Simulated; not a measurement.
# Zr3In, PBE: a self-consistent calculation at fixed positions

Program: an electronic-structure code (development build), plane waves with its own PAW datasets. The cell matches entry 1539279 of the Crystallography Open Database, at 1.042 times its volume per atom.

## Input

Lengths are in Å, energies in eV and positions fractional. Keys for the starting density, mixing and convergence are left out.

```yaml
crystal:
  lattice:
    - [4.521207, 0.0, 0.0]
    - [0.0, 4.521207, 0.0]
    - [0.0, 0.0, 4.521207]
  atoms:
    - { symbol: Zr, position: [0.0, 0.5, 0.5] }
    - { symbol: Zr, position: [0.5, 0.0, 0.5] }
    - { symbol: Zr, position: [0.5, 0.5, 0.0] }
    - { symbol: In, position: [0.0, 0.0, 0.0] }
kpoints:
  mp_grid: { grid: [4, 4, 4], shift: [0.5, 0.5, 0.5] }
magnetization:
  spin_polarized: false
scf:
  occupations: { method: fermi_dirac }
  lower_state_search: "off"
hamiltonian:
  pseudopotentials: { kind: paw }
  xc: pbe
basis:
  ecutwfc: 420
```

## Result

- Free energy: -18150.4298 eV per cell, -4537.6075 eV per atom (its zero depends on the PAW datasets)
- Energy extrapolated to zero smearing: -18150.3811 eV per cell
- Valence electrons: 49
- k-points at the start of the run: 4
- Spin: not polarised

Electrons near each atom are the smooth valence density's integral over a sphere (radii in Å: Zr 1.40, In 1.40). The spheres may overlap, only waves up to 11 Å⁻¹ are summed, and the values aren't ionic charges.

| Atom | Electrons |
|---|---|
| Zr 1 | 10.02 |
| Zr 2 | 10.02 |
| Zr 3 | 10.02 |
| In 4 | 11.62 |

Long-wave Fourier components of the smooth valence density, as its integral over the cell times exp(-iG·r), in electrons:

| h k l | d, Å | Re | Im |
|---|---|---|---|
| 0 0 1 | 4.521 | 1.44 | 0.00 |
| 0 1 0 | 4.521 | 1.44 | 0.00 |
| 1 0 0 | 4.521 | 1.44 | 0.00 |
| 0 1 1 | 3.197 | 1.74 | 0.00 |
| 0 1 -1 | 3.197 | 1.74 | 0.00 |
| 1 0 1 | 3.197 | 1.74 | 0.00 |
| 1 0 -1 | 3.197 | 1.74 | 0.00 |
| 1 1 0 | 3.197 | 1.74 | 0.00 |
| 1 -1 0 | 3.197 | 1.74 | 0.00 |
| 1 1 1 | 2.610 | 21.3 | 0.00 |
| 1 1 -1 | 2.610 | 21.3 | 0.00 |
| 1 -1 1 | 2.610 | 21.3 | 0.00 |
| 1 -1 -1 | 2.610 | 21.3 | 0.00 |
| 0 0 2 | 2.261 | 17.4 | 0.00 |

This state isn't known to be the ground state.
